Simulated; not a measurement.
# KAs4O5Br, a composed functional: a self-consistent calculation at fixed positions

Program: an electronic-structure code (development build), plane waves with its own PAW datasets. The cell is a crystal's, with a point defect. It was generated, and needn't be a real material.

## Input

Lengths are in Å, energies in eV and positions fractional. Keys for the starting density, mixing and convergence are left out.

```yaml
crystal:
  lattice:
    - [5.223486, 0.121096, 0.117251]
    - [-2.506871, 4.268483, -0.130574]
    - [0.19973, -0.14152, 8.795281]
  atoms:
    - { symbol: K, position: [0.998761, 0.9987, 0.499158] }
    - { symbol: As, position: [0.321829, 0.656806, 0.202479] }
    - { symbol: As, position: [0.666512, 0.336821, 0.20983] }
    - { symbol: As, position: [0.328177, 0.667637, 0.793974] }
    - { symbol: As, position: [0.675082, 0.334541, 0.788468] }
    - { symbol: O, position: [0.505011, 0.50361, 0.320152] }
    - { symbol: O, position: [0.999997, 0.504432, 0.322243] }
    - { symbol: O, position: [0.999205, 0.504979, 0.673054] }
    - { symbol: O, position: [0.50237, 0.48848, 0.690624] }
    - { symbol: O, position: [0.509671, 0.998851, 0.68561] }
    - { symbol: Br, position: [0.998699, 0.003684, 0.006517] }
kpoints:
  mp_grid: { grid: [4, 4, 2], shift: [0.0, 0.0, 0.0] }
magnetization:
  spin_polarized: false
scf:
  occupations: { method: fermi_dirac }
  lower_state_search: "off"
hamiltonian:
  pseudopotentials: { kind: paw }
  xc: { exchange: { pbe: 0.69, rpw86: 0.31 }, correlation: pbe }
total_charge: -1
basis:
  ecutwfc: 420
```

## Result

- Free energy: -26638.1382 eV per cell, -2421.6489 eV per atom (its zero depends on the PAW datasets)
- Energy extrapolated to zero smearing: -26638.0941 eV per cell
- Valence electrons: 107
- k-points at the start of the run: 20
- Spin: not polarised

Electrons near each atom are the smooth valence density's integral over a sphere (radii in Å: K 1.40, As 1.40, O 0.95, Br 1.40). The spheres may overlap, only waves up to 11 Å⁻¹ are summed, and the values aren't ionic charges.

| Atom | Electrons |
|---|---|
| K 1 | 7.83 |
| As 2 | 14.64 |
| As 3 | 15.00 |
| As 4 | 15.29 |
| As 5 | 15.84 |
| O 6 | 5.86 |
| O 7 | 5.80 |
| O 8 | 5.81 |
| O 9 | 5.93 |
| O 10 | 5.96 |
| Br 11 | 6.08 |

Long-wave Fourier components of the smooth valence density, as its integral over the cell times exp(-iG·r), in electrons:

| h k l | d, Å | Re | Im |
|---|---|---|---|
| 0 0 1 | 8.785 | 1.03 | 5.05 |
| 1 0 0 | 4.565 | -16.6 | 0.41 |
| 0 0 2 | 4.392 | -46.7 | -4.51 |
| 1 -1 0 | 4.373 | -19.0 | -0.52 |
| 0 1 0 | 4.324 | -29.4 | -0.16 |
| 1 0 1 | 4.088 | -6.98 | -5.93 |
| 1 0 -1 | 4.014 | -5.58 | 3.70 |
| 1 -1 1 | 4.005 | -5.87 | -4.44 |
| 0 1 -1 | 3.933 | -1.77 | -4.63 |
| 1 -1 -1 | 3.830 | -5.52 | 6.39 |
| 0 1 1 | 3.828 | -1.68 | 5.50 |
| 1 0 2 | 3.201 | 28.9 | 2.05 |
| 1 -1 2 | 3.190 | 29.2 | 4.79 |
| 0 1 -2 | 3.135 | 34.9 | 3.89 |

This state isn't known to be the ground state.
